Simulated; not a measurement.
# Fe2S2I2, r2SCAN +U: a self-consistent calculation at fixed positions

Program: an electronic-structure code (development build), plane waves with its own PAW datasets. The cell is a known structure type with other elements put in, then strained and with its atoms displaced. It was generated, and needn't be a real material.

## Input

Lengths are in Å, energies in eV and positions fractional. Keys for the starting density, mixing and convergence are left out.

```yaml
crystal:
  lattice:
    - [4.297978, 0.00613, -0.039785]
    - [-2.14368, 3.70027, 0.004119]
    - [-0.098708, -2.512456, 10.265248]
  atoms:
    - { symbol: Fe, position: [0.385731, 0.759166, 0.144361], spin: 4.0 }
    - { symbol: Fe, position: [0.604711, 0.231591, 0.857126], spin: 4.0 }
    - { symbol: S, position: [0.297408, 0.587253, 0.899163], spin: 0.0 }
    - { symbol: S, position: [0.700282, 0.396421, 0.096102], spin: 0.0 }
    - { symbol: I, position: [0.113132, 0.221047, 0.343773], spin: 0.0 }
    - { symbol: I, position: [0.888479, 0.779784, 0.649372], spin: 0.0 }
kpoints:
  mp_grid: { grid: [5, 5, 2], shift: [0.5, 0.5, 0.0] }
magnetization:
  spin_polarized: true
scf:
  occupations: { method: fermi_dirac }
hamiltonian:
  pseudopotentials: { kind: paw }
  xc: r2scan
  hubbard:
    projectors: all-electron-ortho-atomic
    sites: [{ species: Fe, l: d, u_eff: 3.14 }]
basis:
  ecutwfc: 500
```

## Result

- Free energy: -25837.8766 eV per cell, -4306.3128 eV per atom (its zero depends on the PAW datasets)
- Energy extrapolated to zero smearing: -25837.8219 eV per cell
- Valence electrons: 78
- k-points at the start of the run: 26
- Spin: collinear
- Total spin moment of the cell: about 6.0 μB

Electrons near each atom are the smooth valence density's integral over a sphere (radii in Å: Fe 1.40, S 1.32, I 1.40). The spheres may overlap, only waves up to 11 Å⁻¹ are summed, and the values aren't ionic charges. The spin moments are the program's own, from other spheres that don't overlap.

| Atom | Electrons | Spin moment, μB |
|---|---|---|
| Fe 1 | 14.93 | 3.53 |
| Fe 2 | 14.97 | 3.49 |
| S 3 | 5.30 | -0.28 |
| S 4 | 5.31 | -0.27 |
| I 5 | 15.01 | -0.26 |
| I 6 | 15.00 | -0.29 |

Long-wave Fourier components of the smooth valence density, as its integral over the cell times exp(-iG·r), in electrons:

| h k l | d, Å | Re | Im |
|---|---|---|---|
| 0 0 1 | 10.253 | 9.62 | -0.35 |
| 0 0 2 | 5.127 | -12.9 | -0.27 |
| 1 -1 0 | 3.691 | -1.07 | 0.00 |
| 1 0 0 | 3.686 | -3.34 | -0.71 |
| 0 1 -1 | 3.680 | -3.97 | -1.10 |
| 1 0 -1 | 3.634 | -2.80 | -0.06 |
| 1 -1 1 | 3.599 | -0.62 | 0.10 |
| 0 1 0 | 3.593 | 0.77 | -0.24 |
| 0 0 3 | 3.418 | -1.88 | 1.63 |
| 1 -1 -1 | 3.359 | -42.9 | 0.23 |
| 0 1 -2 | 3.348 | -43.6 | 0.12 |
| 1 0 1 | 3.324 | -42.5 | -0.92 |
| 1 0 -2 | 3.213 | -5.83 | 1.71 |
| 1 -1 2 | 3.162 | -3.96 | -0.87 |

This state isn't known to be the ground state.
